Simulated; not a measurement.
# BiZr, r2SCAN: a self-consistent calculation at fixed positions

Program: an electronic-structure code (development build), plane waves with its own PAW datasets. The cell is a known structure type with other elements put in, then strained and with its atoms displaced. It was generated, and needn't be a real material.

## Input

Lengths are in Å, energies in eV and positions fractional. Keys for the starting density, mixing and convergence are left out.

```yaml
crystal:
  lattice:
    - [0.062239, 3.109486, 3.100212]
    - [2.963387, 0.06119, 3.101261]
    - [2.895791, 3.042939, 0.128786]
  atoms:
    - { symbol: Bi, position: [0.981715, 0.05585, 0.014924] }
    - { symbol: Zr, position: [0.543541, 0.510203, 0.424831] }
kpoints:
  mp_grid: { grid: [5, 5, 5], shift: [0.5, 0.5, 0.0] }
magnetization:
  spin_polarized: false
scf:
  occupations: { method: fermi_dirac }
  lower_state_search: "off"
hamiltonian:
  pseudopotentials: { kind: paw }
  xc: r2scan
basis:
  ecutwfc: 500
```

## Result

- Free energy: -16605.7082 eV per cell, -8302.8541 eV per atom (its zero depends on the PAW datasets)
- Energy extrapolated to zero smearing: -16605.6790 eV per cell
- Valence electrons: 27
- k-points at the start of the run: 63
- Spin: not polarised

Electrons near each atom are the smooth valence density's integral over a sphere (radii in Å: Bi 1.40, Zr 1.40). The spheres may overlap, only waves up to 11 Å⁻¹ are summed, and the values aren't ionic charges.

| Atom | Electrons |
|---|---|
| Bi 1 | 13.23 |
| Zr 2 | 10.05 |

Long-wave Fourier components of the smooth valence density, as its integral over the cell times exp(-iG·r), in electrons:

| h k l | d, Å | Re | Im |
|---|---|---|---|
| 1 1 1 | 3.549 | 1.93 | -4.01 |
| 0 1 0 | 3.459 | 1.79 | -2.73 |
| 1 0 0 | 3.450 | 2.53 | 2.91 |
| 0 0 1 | 3.353 | 2.97 | -3.88 |
| 1 0 1 | 3.044 | 13.9 | 1.36 |
| 1 1 0 | 3.032 | 13.4 | -3.85 |
| 0 1 1 | 2.896 | 11.9 | -1.00 |
| 2 1 1 | 2.195 | 8.80 | -1.62 |
| 1 2 1 | 2.142 | 7.35 | -2.84 |
| 0 1 -1 | 2.104 | 7.67 | -3.02 |
| 1 -1 0 | 2.102 | 7.59 | 1.42 |
| 1 1 2 | 2.095 | 7.13 | 0.02 |
| 1 0 -1 | 2.050 | 6.87 | -1.31 |
| 2 2 1 | 1.865 | 0.39 | -1.49 |

This state isn't known to be the ground state.
